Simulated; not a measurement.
# Ga2N2, PBE: a self-consistent calculation at fixed positions

Program: an electronic-structure code (development build), plane waves with its own PAW datasets. The cell is strained, with displaced atoms. It was generated, and needn't be a real material.

## Input

Lengths are in Å, energies in eV and positions fractional. Keys for the starting density, mixing and convergence are left out.

```yaml
crystal:
  lattice:
    - [1.594637, 2.78812, -0.013488]
    - [-1.610988, 2.79756, 0.000166]
    - [-0.022209, -0.012512, 5.137853]
  atoms:
    - { symbol: Ga, position: [0.700309, 0.668821, 0.014476] }
    - { symbol: Ga, position: [0.407, 0.29824, 0.506931] }
    - { symbol: "N", position: [0.701546, 0.758153, 0.348495] }
    - { symbol: "N", position: [0.273461, 0.373824, 0.883762] }
kpoints:
  mp_grid: { grid: [6, 6, 4], shift: [0.5, 0.5, 0.5] }
magnetization:
  spin_polarized: false
scf:
  occupations: { method: fermi_dirac }
  lower_state_search: "off"
hamiltonian:
  pseudopotentials: { kind: paw }
  xc: pbe
basis:
  ecutwfc: 420
```

## Result

- Free energy: -8334.0276 eV per cell, -2083.5069 eV per atom (its zero depends on the PAW datasets)
- Energy extrapolated to zero smearing: -8334.0276 eV per cell
- Valence electrons: 36
- k-points at the start of the run: 72
- Spin: not polarised

Electrons near each atom are the smooth valence density's integral over a sphere (radii in Å: Ga 1.40, N 1.02). The spheres may overlap, only waves up to 11 Å⁻¹ are summed, and the values aren't ionic charges.

| Atom | Electrons |
|---|---|
| Ga 1 | 13.49 |
| Ga 2 | 12.94 |
| N 3 | 5.19 |
| N 4 | 5.05 |

Long-wave Fourier components of the smooth valence density, as its integral over the cell times exp(-iG·r), in electrons:

| h k l | d, Å | Re | Im |
|---|---|---|---|
| 0 0 1 | 5.138 | 0.72 | -1.19 |
| 1 1 0 | 2.793 | -13.5 | 3.79 |
| 0 1 0 | 2.787 | -8.98 | 0.31 |
| 1 0 0 | 2.773 | -11.4 | 3.33 |
| 0 0 2 | 2.569 | 15.7 | 3.73 |
| 1 1 -1 | 2.459 | 0.09 | -13.0 |
| 0 1 1 | 2.455 | 1.60 | 10.2 |
| 1 0 -1 | 2.450 | -0.61 | 7.97 |
| 1 1 1 | 2.449 | -5.85 | -9.95 |
| 0 1 -1 | 2.445 | -7.74 | 12.7 |
| 1 0 1 | 2.430 | 9.36 | 8.69 |
| 1 1 -2 | 1.895 | -4.52 | 3.73 |
| 1 0 -2 | 1.894 | -8.40 | 1.69 |
| 0 1 2 | 1.894 | -5.34 | -1.79 |

This state isn't known to be the ground state.
